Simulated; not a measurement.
# Al2F6, a composed functional: a self-consistent calculation at fixed positions

Program: an electronic-structure code (development build), plane waves with its own PAW datasets. The cell matches entry 1535571 of the Crystallography Open Database, at 1.004 times its volume per atom.

## Input

Lengths are in Å, energies in eV and positions fractional. Keys for the starting density, mixing and convergence are left out.

```yaml
crystal:
  lattice:
    - [2.46577025, 1.42361261, 4.15440284]
    - [-2.46577025, 1.42361261, 4.15440284]
    - [0.0, -2.84722521, 4.15440284]
  atoms:
    - { symbol: Al, position: [0.0, 0.0, 0.0] }
    - { symbol: F, position: [0.1752, 0.3241, 0.7497] }
    - { symbol: F, position: [0.7497, 0.1752, 0.3241] }
    - { symbol: F, position: [0.3241, 0.7497, 0.1752] }
    - { symbol: F, position: [0.8248, 0.6759, 0.2503] }
    - { symbol: F, position: [0.2503, 0.8248, 0.6759] }
    - { symbol: F, position: [0.6759, 0.2503, 0.8248] }
    - { symbol: Al, position: [0.5, 0.5, 0.5] }
kpoints:
  mp_grid: { grid: [5, 5, 5], shift: [0.5, 0.5, 0.5] }
magnetization:
  spin_polarized: false
scf:
  occupations: { method: gaussian, width: 0.0322 }
  lower_state_search: "off"
hamiltonian:
  pseudopotentials: { kind: paw }
  xc: { exchange: { b88: 0.15, pbe: 0.85 }, correlation: pbesol }
basis:
  ecutwfc: 420
```

## Result

- Free energy: -5952.2491 eV per cell, -744.0311 eV per atom (its zero depends on the PAW datasets)
- Energy extrapolated to zero smearing: -5952.2491 eV per cell
- Valence electrons: 48
- k-points at the start of the run: 23
- Spin: not polarised

Electrons near each atom are the smooth valence density's integral over a sphere (radii in Å: Al 1.40, F 0.96). The spheres may overlap, only waves up to 11 Å⁻¹ are summed, and the values aren't ionic charges.

| Atom | Electrons |
|---|---|
| Al 1 | 4.75 |
| F 2 | 6.83 |
| F 3 | 6.83 |
| F 4 | 6.83 |
| F 5 | 6.83 |
| F 6 | 6.83 |
| F 7 | 6.83 |
| Al 8 | 4.66 |

Long-wave Fourier components of the smooth valence density, as the integral over the cell of the density times exp(-iG·r), in electrons:

| h k l | d, Å | Re | Im |
|---|---|---|---|
| 1 1 1 | 4.154 | 0.24 | 0.00 |
| 0 0 1 | 4.040 | 0.03 | 0.00 |
| 1 0 0 | 4.040 | 0.03 | 0.00 |
| 0 1 0 | 4.040 | 0.03 | 0.00 |
| 0 1 1 | 3.523 | 10.6 | 0.00 |
| 1 0 1 | 3.523 | 10.6 | 0.00 |
| 1 1 0 | 3.523 | 10.6 | 0.00 |
| 2 1 1 | 2.517 | -7.53 | 0.00 |
| 1 1 2 | 2.517 | -7.53 | 0.00 |
| 1 2 1 | 2.517 | -7.53 | 0.00 |
| 0 1 -1 | 2.466 | -11.4 | 0.00 |
| 1 0 -1 | 2.466 | -11.4 | 0.00 |
| 1 -1 0 | 2.466 | -11.4 | 0.00 |
| 2 1 2 | 2.153 | 0.07 | 0.00 |

This state isn't known to be the ground state.
